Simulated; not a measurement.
# Bi2P2O8, a composed functional: a self-consistent calculation at fixed positions

Program: an electronic-structure code (development build), plane waves with its own PAW datasets. The cell is strained, with displaced atoms. It was generated, and needn't be a real material.

## Input

Lengths are in Å, energies in eV and positions fractional. Keys for the starting density, mixing and convergence are left out.

```yaml
crystal:
  lattice:
    - [4.823367, -0.007081, -0.0083]
    - [-0.010253, 7.083475, -0.024449]
    - [-0.51813, -0.01542, 4.657066]
  atoms:
    - { symbol: Bi, position: [0.143998, 0.236288, 0.163148] }
    - { symbol: Bi, position: [0.851996, 0.772416, 0.839414] }
    - { symbol: P, position: [0.377002, 0.761615, 0.309705] }
    - { symbol: P, position: [0.644249, 0.246394, 0.716113] }
    - { symbol: O, position: [0.677975, 0.748074, 0.243102] }
    - { symbol: O, position: [0.307575, 0.24612, 0.760224] }
    - { symbol: O, position: [0.604905, 0.254599, 0.366582] }
    - { symbol: O, position: [0.401784, 0.74461, 0.661813] }
    - { symbol: O, position: [0.209259, 0.584689, 0.19032] }
    - { symbol: O, position: [0.793841, 0.083456, 0.810814] }
    - { symbol: O, position: [0.802512, 0.415211, 0.830054] }
    - { symbol: O, position: [0.222786, 0.919691, 0.167467] }
kpoints:
  mp_grid: { grid: [4, 3, 4], shift: [0.5, 0.5, 0.5] }
magnetization:
  spin_polarized: false
scf:
  occupations: { method: fermi_dirac }
  lower_state_search: "off"
hamiltonian:
  pseudopotentials: { kind: paw }
  xc: { exchange: { pbe: 0.68, rpbe: 0.32 }, correlation: pbe }
basis:
  ecutwfc: 420
```

## Result

- Free energy: -30861.7322 eV per cell, -2571.8110 eV per atom (its zero depends on the PAW datasets)
- Energy extrapolated to zero smearing: -30861.7322 eV per cell
- Valence electrons: 88
- k-points at the start of the run: 24
- Spin: not polarised

Electrons near each atom are the smooth valence density's integral over a sphere (radii in Å: Bi 1.40, P 1.39, O 0.95). The spheres may overlap, only waves up to 11 Å⁻¹ are summed, and the values aren't ionic charges.

| Atom | Electrons |
|---|---|
| Bi 1 | 12.64 |
| Bi 2 | 12.63 |
| P 3 | 9.71 |
| P 4 | 9.90 |
| O 5 | 5.94 |
| O 6 | 5.81 |
| O 7 | 5.80 |
| O 8 | 5.79 |
| O 9 | 5.87 |
| O 10 | 6.09 |
| O 11 | 5.95 |
| O 12 | 6.01 |

Long-wave Fourier components of the smooth valence density, as its integral over the cell times exp(-iG·r), in electrons:

| h k l | d, Å | Re | Im |
|---|---|---|---|
| 0 1 0 | 7.083 | 2.94 | -0.23 |
| 1 0 0 | 4.793 | 1.90 | 0.12 |
| 0 0 1 | 4.656 | 13.1 | 0.58 |
| 1 -1 0 | 3.976 | 6.02 | 1.63 |
| 1 1 0 | 3.963 | -4.36 | -1.34 |
| 0 1 -1 | 3.903 | 2.09 | -0.60 |
| 0 1 1 | 3.878 | 0.71 | 1.33 |
| 1 0 -1 | 3.545 | 31.8 | -1.00 |
| 0 2 0 | 3.542 | -31.5 | 0.62 |
| 1 1 -1 | 3.173 | 0.69 | -1.84 |
| 1 0 1 | 3.167 | -4.51 | 0.08 |
| 1 -1 -1 | 3.167 | 3.03 | -0.54 |
| 1 -1 1 | 2.899 | 10.8 | 0.01 |
| 1 1 1 | 2.883 | -13.2 | -0.61 |

This state isn't known to be the ground state.
